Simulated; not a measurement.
# Cu4BaAs2, PBE: a self-consistent calculation at fixed positions

Program: an electronic-structure code (development build), plane waves with its own PAW datasets. The cell is strained, with displaced atoms. It was generated, and needn't be a real material.

## Input

Lengths are in Å, energies in eV and positions fractional. Keys for the starting density, mixing and convergence are left out.

```yaml
crystal:
  lattice:
    - [2.122147, 3.674446, 0.017111]
    - [-2.136956, 3.682997, -0.023554]
    - [0.083292, -2.459649, 8.188555]
  atoms:
    - { symbol: Cu, position: [0.116576, 0.146144, 0.43542] }
    - { symbol: Cu, position: [0.88649, 0.742965, 0.55664] }
    - { symbol: Cu, position: [0.476367, 0.447425, 0.314007] }
    - { symbol: Cu, position: [0.597356, 0.522118, 0.699999] }
    - { symbol: Ba, position: [0.979699, 0.000932, 0.016157] }
    - { symbol: As, position: [0.233704, 0.269922, 0.73772] }
    - { symbol: As, position: [0.731069, 0.755773, 0.290684] }
kpoints:
  mp_grid: { grid: [5, 5, 3], shift: [0.5, 0.5, 0.0] }
magnetization:
  spin_polarized: false
scf:
  occupations: { method: fermi_dirac }
  lower_state_search: "off"
hamiltonian:
  pseudopotentials: { kind: paw }
  xc: pbe
basis:
  ecutwfc: 420
```

## Result

- Free energy: -42163.9406 eV per cell, -6023.4201 eV per atom (its zero depends on the PAW datasets)
- Energy extrapolated to zero smearing: -42163.9180 eV per cell
- Valence electrons: 116
- k-points at the start of the run: 38
- Spin: not polarised

Electrons near each atom are the smooth valence density's integral over a sphere (radii in Å: Cu 1.40, Ba 1.40, As 1.40). The spheres may overlap, only waves up to 11 Å⁻¹ are summed, and the values aren't ionic charges.

| Atom | Electrons |
|---|---|
| Cu 1 | 18.67 |
| Cu 2 | 18.79 |
| Cu 3 | 18.81 |
| Cu 4 | 18.63 |
| Ba 5 | 7.41 |
| As 6 | 14.28 |
| As 7 | 14.50 |

Long-wave Fourier components of the smooth valence density, as its integral over the cell times exp(-iG·r), in electrons:

| h k l | d, Å | Re | Im |
|---|---|---|---|
| 0 0 1 | 8.185 | -42.9 | -0.70 |
| 0 0 2 | 4.093 | -18.0 | 6.27 |
| 1 0 0 | 3.647 | -0.39 | 7.07 |
| 0 1 0 | 3.642 | -18.0 | 0.33 |
| 1 1 -1 | 3.639 | 4.99 | 11.0 |
| 0 1 -1 | 3.553 | 2.16 | 3.44 |
| 1 1 0 | 3.522 | -4.48 | -7.82 |
| 1 0 -1 | 3.509 | -10.6 | -6.73 |
| 1 0 1 | 3.178 | -4.31 | 0.27 |
| 1 1 -2 | 3.158 | -11.1 | -2.30 |
| 0 1 1 | 3.140 | 10.2 | -10.6 |
| 0 1 -2 | 2.976 | 14.9 | 0.67 |
| 1 1 1 | 2.942 | 13.7 | -0.96 |
| 1 0 -2 | 2.923 | 24.9 | 0.85 |

This state isn't known to be the ground state.
